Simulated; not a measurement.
# O3LaV, LDA: a self-consistent calculation at fixed positions

Program: an electronic-structure code (development build), plane waves with its own PAW datasets. The cell is a slab in vacuum. It was generated, and needn't be a real material.

## Input

Lengths are in Å, energies in eV and positions fractional. Keys for the starting density, mixing and convergence are left out.

```yaml
crystal:
  lattice:
    - [3.91549, 0.0, 0.0]
    - [0.08305, -3.813674, 0.0]
    - [0.0, 0.0, 16.562158]
  atoms:
    - { symbol: O, position: [0.413187, 0.072015, 0.185131] }
    - { symbol: O, position: [0.914174, 0.561137, 0.17334] }
    - { symbol: O, position: [0.462121, 0.499337, 0.06173] }
    - { symbol: La, position: [0.990449, 0.01406, 0.066845] }
    - { symbol: V, position: [0.428541, 0.560195, 0.189622] }
kpoints:
  mp_grid: { grid: [5, 5, 1], shift: [0.0, 0.5, 0.0] }
magnetization:
  spin_polarized: true
scf:
  occupations: { method: fermi_dirac, width: 0.0125 }
hamiltonian:
  pseudopotentials: { kind: paw }
  xc: lda
basis:
  ecutwfc: 420
```

## Result

- Free energy: -10606.1159 eV per cell, -2121.2232 eV per atom (its zero depends on the PAW datasets)
- Energy extrapolated to zero smearing: -10606.1151 eV per cell
- Valence electrons: 42
- k-points at the start of the run: 13
- Spin: collinear
- Total spin moment of the cell: about 2.0 μB

Electrons near each atom are the smooth valence density's integral over a sphere (radii in Å: O 0.95, La 1.40, V 1.40). The spheres may overlap, only waves up to 11 Å⁻¹ are summed, and the values aren't ionic charges. The spin moments are the program's own, from other spheres that don't overlap.

| Atom | Electrons | Spin moment, μB |
|---|---|---|
| O 1 | 5.67 | -0.04 |
| O 2 | 5.65 | 0.00 |
| O 3 | 5.53 | -0.02 |
| La 4 | 8.12 | 0.07 |
| V 5 | 12.87 | 1.24 |

Long-wave Fourier components of the smooth valence density, as its integral over the cell times exp(-iG·r), in electrons:

| h k l | d, Å | Re | Im |
|---|---|---|---|
| 0 0 1 | 16.562 | 25.0 | -29.2 |
| 0 0 2 | 8.281 | -5.73 | -28.5 |
| 0 0 3 | 5.521 | -16.4 | -5.39 |
| 0 0 4 | 4.141 | -2.25 | 8.63 |
| 1 0 0 | 3.915 | -7.90 | -5.06 |
| 0 1 0 | 3.814 | -8.54 | 2.65 |
| 1 0 1 | 3.810 | -6.68 | 5.32 |
| 1 0 -1 | 3.810 | 1.74 | -9.75 |
| 0 1 1 | 3.716 | -0.84 | 8.53 |
| 0 1 -1 | 3.716 | -6.10 | -6.83 |
| 1 0 2 | 3.539 | 3.12 | 7.26 |
| 1 0 -2 | 3.539 | 9.35 | -2.30 |
| 0 1 2 | 3.464 | 7.22 | 3.79 |
| 0 1 -2 | 3.464 | 3.35 | -8.30 |

This state isn't known to be the ground state.
